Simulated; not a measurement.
# Rb4AuP2, r2SCAN: a self-consistent calculation at fixed positions

Program: an electronic-structure code (development build), plane waves with its own PAW datasets. The cell is a known structure type with other elements put in, then strained and with its atoms displaced. It was generated, and needn't be a real material.

## Input

Lengths are in Å, energies in eV and positions fractional. Keys for the starting density, mixing and convergence are left out.

```yaml
crystal:
  lattice:
    - [2.813562, 4.898497, 0.005074]
    - [-2.881097, 4.937488, -0.002903]
    - [0.035161, -3.276671, 9.057673]
  atoms:
    - { symbol: Rb, position: [0.393499, 0.393677, 0.17031] }
    - { symbol: Rb, position: [0.617118, 0.614011, 0.83289] }
    - { symbol: Au, position: [0.998976, 0.989141, 0.989575] }
    - { symbol: P, position: [0.084095, 0.096693, 0.267172] }
    - { symbol: P, position: [0.914743, 0.913335, 0.730604] }
    - { symbol: Rb, position: [0.221286, 0.207677, 0.631129] }
    - { symbol: Rb, position: [0.802249, 0.769221, 0.363311] }
kpoints:
  mp_grid: { grid: [4, 4, 2], shift: [0.5, 0.5, 0.5] }
magnetization:
  spin_polarized: false
scf:
  occupations: { method: fermi_dirac }
  lower_state_search: "off"
hamiltonian:
  pseudopotentials: { kind: paw }
  xc: r2scan
basis:
  ecutwfc: 500
```

## Result

- Free energy: -27796.7064 eV per cell, -3970.9581 eV per atom (its zero depends on the PAW datasets)
- Energy extrapolated to zero smearing: -27796.6187 eV per cell
- Valence electrons: 65
- k-points at the start of the run: 16
- Spin: not polarised

Electrons near each atom are the smooth valence density's integral over a sphere (radii in Å: Rb 1.40, Au 1.40, P 1.39). The spheres may overlap, only waves up to 11 Å⁻¹ are summed, and the values aren't ionic charges.

| Atom | Electrons |
|---|---|
| Rb 1 | 7.48 |
| Rb 2 | 7.48 |
| Au 3 | 17.90 |
| P 4 | 4.34 |
| P 5 | 4.45 |
| Rb 6 | 7.48 |
| Rb 7 | 7.49 |

Long-wave Fourier components of the smooth valence density, as its integral over the cell times exp(-iG·r), in electrons:

| h k l | d, Å | Re | Im |
|---|---|---|---|
| 0 0 1 | 9.058 | 14.0 | 0.89 |
| 0 1 0 | 4.875 | 14.5 | 1.29 |
| 1 1 -1 | 4.839 | 15.5 | 0.34 |
| 1 0 0 | 4.823 | 15.5 | 0.20 |
| 0 1 -1 | 4.660 | 10.1 | -0.67 |
| 1 1 0 | 4.625 | 9.45 | 0.95 |
| 1 0 -1 | 4.605 | 9.55 | 0.03 |
| 0 0 2 | 4.529 | 0.56 | 1.98 |
| 0 1 1 | 4.000 | 6.62 | 2.97 |
| 1 1 -2 | 3.983 | 5.96 | -0.46 |
| 1 0 1 | 3.979 | 6.35 | 1.09 |
| 0 1 -2 | 3.667 | 28.4 | -0.30 |
| 1 1 1 | 3.647 | 27.8 | 1.50 |
| 1 0 -2 | 3.634 | 27.8 | -2.80 |

This state isn't known to be the ground state.
